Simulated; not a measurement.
# K2OsBr6, r2SCAN: a self-consistent calculation at fixed positions

Program: an electronic-structure code (development build), plane waves with its own PAW datasets. The cell is strained, with displaced atoms. It was generated, and needn't be a real material.

## Input

Lengths are in Å, energies in eV and positions fractional. Keys for the starting density, mixing and convergence are left out.

```yaml
crystal:
  lattice:
    - [0.087603, 5.061029, 4.920699]
    - [5.368445, 0.181677, 4.826625]
    - [5.614328, 5.212839, -0.064207]
  atoms:
    - { symbol: K, position: [0.255626, 0.251852, 0.249025] }
    - { symbol: K, position: [0.744754, 0.754758, 0.75075] }
    - { symbol: Os, position: [0.004699, 0.98807, 0.014932] }
    - { symbol: Br, position: [0.769449, 0.23784, 0.249058] }
    - { symbol: Br, position: [0.242154, 0.767306, 0.245279] }
    - { symbol: Br, position: [0.229464, 0.76877, 0.746333] }
    - { symbol: Br, position: [0.760278, 0.251731, 0.746076] }
    - { symbol: Br, position: [0.239931, 0.231082, 0.773681] }
    - { symbol: Br, position: [0.757201, 0.776054, 0.237325] }
kpoints:
  mp_grid: { grid: [3, 3, 3], shift: [0.5, 0.0, 0.5] }
magnetization:
  spin_polarized: false
scf:
  occupations: { method: fermi_dirac, width: 0.0132 }
  lower_state_search: "off"
hamiltonian:
  pseudopotentials: { kind: paw }
  xc: r2scan
basis:
  ecutwfc: 500
```

## Result

- Free energy: -31247.9386 eV per cell, -3471.9932 eV per atom (its zero depends on the PAW datasets)
- Energy extrapolated to zero smearing: -31247.9356 eV per cell
- Valence electrons: 76
- k-points at the start of the run: 14
- Spin: not polarised

Electrons near each atom are the smooth valence density's integral over a sphere (radii in Å: K 1.40, Os 1.40, Br 1.40). The spheres may overlap, only waves up to 11 Å⁻¹ are summed, and the values aren't ionic charges.

| Atom | Electrons |
|---|---|
| K 1 | 7.79 |
| K 2 | 7.79 |
| Os 3 | 14.92 |
| Br 4 | 6.09 |
| Br 5 | 6.22 |
| Br 6 | 6.08 |
| Br 7 | 6.11 |
| Br 8 | 6.22 |
| Br 9 | 6.29 |

Long-wave Fourier components of the smooth valence density, as the integral over the cell of the density times exp(-iG·r), in electrons:

| h k l | d, Å | Re | Im |
|---|---|---|---|
| 0 0 1 | 6.074 | 14.9 | -1.22 |
| 1 1 1 | 5.980 | 14.5 | -0.69 |
| 1 0 0 | 5.859 | 15.6 | -0.38 |
| 0 1 0 | 5.717 | 16.6 | 0.83 |
| 0 1 1 | 5.437 | 9.44 | -0.85 |
| 1 0 1 | 5.038 | 8.85 | -1.85 |
| 1 1 0 | 4.904 | 9.28 | 0.16 |
| 1 1 2 | 3.819 | 14.5 | -2.47 |
| 1 0 -1 | 3.699 | 14.7 | 0.16 |
| 1 2 1 | 3.587 | 14.6 | -0.25 |
| 1 -1 0 | 3.583 | 14.5 | -1.22 |
| 2 1 1 | 3.527 | 14.2 | -0.42 |
| 0 1 -1 | 3.501 | 14.3 | 1.82 |
| 0 1 2 | 3.310 | 9.38 | -1.16 |

This state isn't known to be the ground state.
